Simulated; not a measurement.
# WBa2ZnO6, a composed functional: a self-consistent calculation at fixed positions

Program: an electronic-structure code (development build), plane waves with its own PAW datasets. The cell is strained, with displaced atoms. It was generated, and needn't be a real material.

## Input

Lengths are in Å, energies in eV and positions fractional. Keys for the starting density, mixing and convergence are left out.

```yaml
crystal:
  lattice:
    - [0.080266, 4.197596, 4.066063]
    - [4.023438, 0.127093, 4.019236]
    - [4.131585, 4.258916, 0.018946]
  atoms:
    - { symbol: W, position: [0.999792, 0.004035, 0.994235] }
    - { symbol: Ba, position: [0.236159, 0.246509, 0.264556] }
    - { symbol: Ba, position: [0.761166, 0.738214, 0.764341] }
    - { symbol: Zn, position: [0.492941, 0.518865, 0.494298] }
    - { symbol: O, position: [0.776715, 0.217674, 0.234292] }
    - { symbol: O, position: [0.227368, 0.774874, 0.222227] }
    - { symbol: O, position: [0.216119, 0.782144, 0.768897] }
    - { symbol: O, position: [0.783584, 0.204432, 0.787835] }
    - { symbol: O, position: [0.226263, 0.220765, 0.776393] }
    - { symbol: O, position: [0.795138, 0.776667, 0.223758] }
kpoints:
  mp_grid: { grid: [4, 4, 4], shift: [0.0, 0.0, 0.0] }
magnetization:
  spin_polarized: false
scf:
  occupations: { method: fermi_dirac }
  lower_state_search: "off"
hamiltonian:
  pseudopotentials: { kind: paw }
  xc: { exchange: pbe, correlation: pbe }
basis:
  ecutwfc: 420
```

## Result

- Free energy: -29014.4251 eV per cell, -2901.4425 eV per atom (its zero depends on the PAW datasets)
- Energy extrapolated to zero smearing: -29014.4251 eV per cell
- Valence electrons: 82
- k-points at the start of the run: 36
- Spin: not polarised

Electrons near each atom are the smooth valence density's integral over a sphere (radii in Å: W 1.40, Ba 1.40, Zn 1.40, O 0.95). The spheres may overlap, only waves up to 11 Å⁻¹ are summed, and the values aren't ionic charges.

| Atom | Electrons |
|---|---|
| W 1 | 15.07 |
| Ba 2 | 7.39 |
| Ba 3 | 7.40 |
| Zn 4 | 11.02 |
| O 5 | 5.79 |
| O 6 | 5.76 |
| O 7 | 5.83 |
| O 8 | 5.86 |
| O 9 | 5.83 |
| O 10 | 5.88 |

Long-wave Fourier components of the smooth valence density, as its integral over the cell times exp(-iG·r), in electrons:

| h k l | d, Å | Re | Im |
|---|---|---|---|
| 1 1 1 | 4.792 | 5.11 | 0.33 |
| 0 0 1 | 4.764 | 5.42 | -0.12 |
| 1 0 0 | 4.671 | 7.41 | -0.64 |
| 0 1 0 | 4.600 | 6.29 | 1.09 |
| 1 0 1 | 4.161 | 19.4 | 2.10 |
| 0 1 1 | 4.034 | 19.1 | 0.29 |
| 1 1 0 | 4.033 | 19.5 | -0.40 |
| 1 1 2 | 2.965 | 13.8 | -0.81 |
| 2 1 1 | 2.920 | 14.1 | 1.63 |
| 0 1 -1 | 2.873 | 13.6 | -1.58 |
| 1 0 -1 | 2.863 | 13.4 | 0.70 |
| 1 2 1 | 2.841 | 13.3 | -0.42 |
| 1 -1 0 | 2.832 | 13.4 | 1.23 |
| 2 1 2 | 2.537 | -2.85 | -0.05 |

This state isn't known to be the ground state.
